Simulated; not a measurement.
# TlCl, r2SCAN: a self-consistent calculation at fixed positions

Program: an electronic-structure code (development build), plane waves with its own PAW datasets. The cell is a known structure type with other elements put in, then strained and with its atoms displaced. It was generated, and needn't be a real material.

## Input

Lengths are in Å, energies in eV and positions fractional. Keys for the starting density, mixing and convergence are left out.

```yaml
crystal:
  lattice:
    - [-0.00561, 3.025814, 3.028596]
    - [2.971213, -0.023778, 3.046763]
    - [2.954111, 3.02688, -0.006676]
  atoms:
    - { symbol: Tl, position: [0.489961, 0.586883, 0.516292] }
    - { symbol: Cl, position: [0.903737, 0.973827, 0.028307] }
kpoints:
  mp_grid: { grid: [5, 5, 5], shift: [0.5, 0.0, 0.0] }
magnetization:
  spin_polarized: false
scf:
  occupations: { method: cold, width: 0.0797 }
  lower_state_search: "off"
hamiltonian:
  pseudopotentials: { kind: paw }
  xc: r2scan
basis:
  ecutwfc: 500
```

## Result

- Free energy: -12543.5888 eV per cell, -6271.7944 eV per atom (its zero depends on the PAW datasets)
- Energy extrapolated to zero smearing: -12543.5888 eV per cell
- Valence electrons: 20
- k-points at the start of the run: 63
- Spin: not polarised

Electrons near each atom are the smooth valence density's integral over a sphere (radii in Å: Tl 1.40, Cl 1.28). The spheres may overlap, only waves up to 11 Å⁻¹ are summed, and the values aren't ionic charges.

| Atom | Electrons |
|---|---|
| Tl 1 | 11.31 |
| Cl 2 | 6.30 |

Long-wave Fourier components of the smooth valence density, as the integral over the cell of the density times exp(-iG·r), in electrons:

| h k l | d, Å | Re | Im |
|---|---|---|---|
| 0 1 0 | 3.503 | -2.69 | 4.81 |
| 0 0 1 | 3.477 | -3.76 | 0.08 |
| 1 0 0 | 3.476 | -4.48 | 1.86 |
| 1 1 1 | 3.467 | -3.20 | 6.67 |
| 1 1 0 | 3.041 | 8.85 | -0.64 |
| 1 0 1 | 3.038 | 10.4 | 1.24 |
| 0 1 1 | 2.965 | 9.01 | -4.17 |
| 0 1 -1 | 2.158 | 5.66 | -1.28 |
| 2 1 1 | 2.141 | 4.41 | -0.56 |
| 1 -1 0 | 2.130 | 5.11 | 3.21 |
| 1 2 1 | 2.127 | 3.06 | -2.72 |
| 1 0 -1 | 2.119 | 5.39 | 1.90 |
| 1 1 2 | 2.114 | 4.84 | -2.05 |
| 1 -1 1 | 1.837 | -1.90 | -1.32 |

This state isn't known to be the ground state.
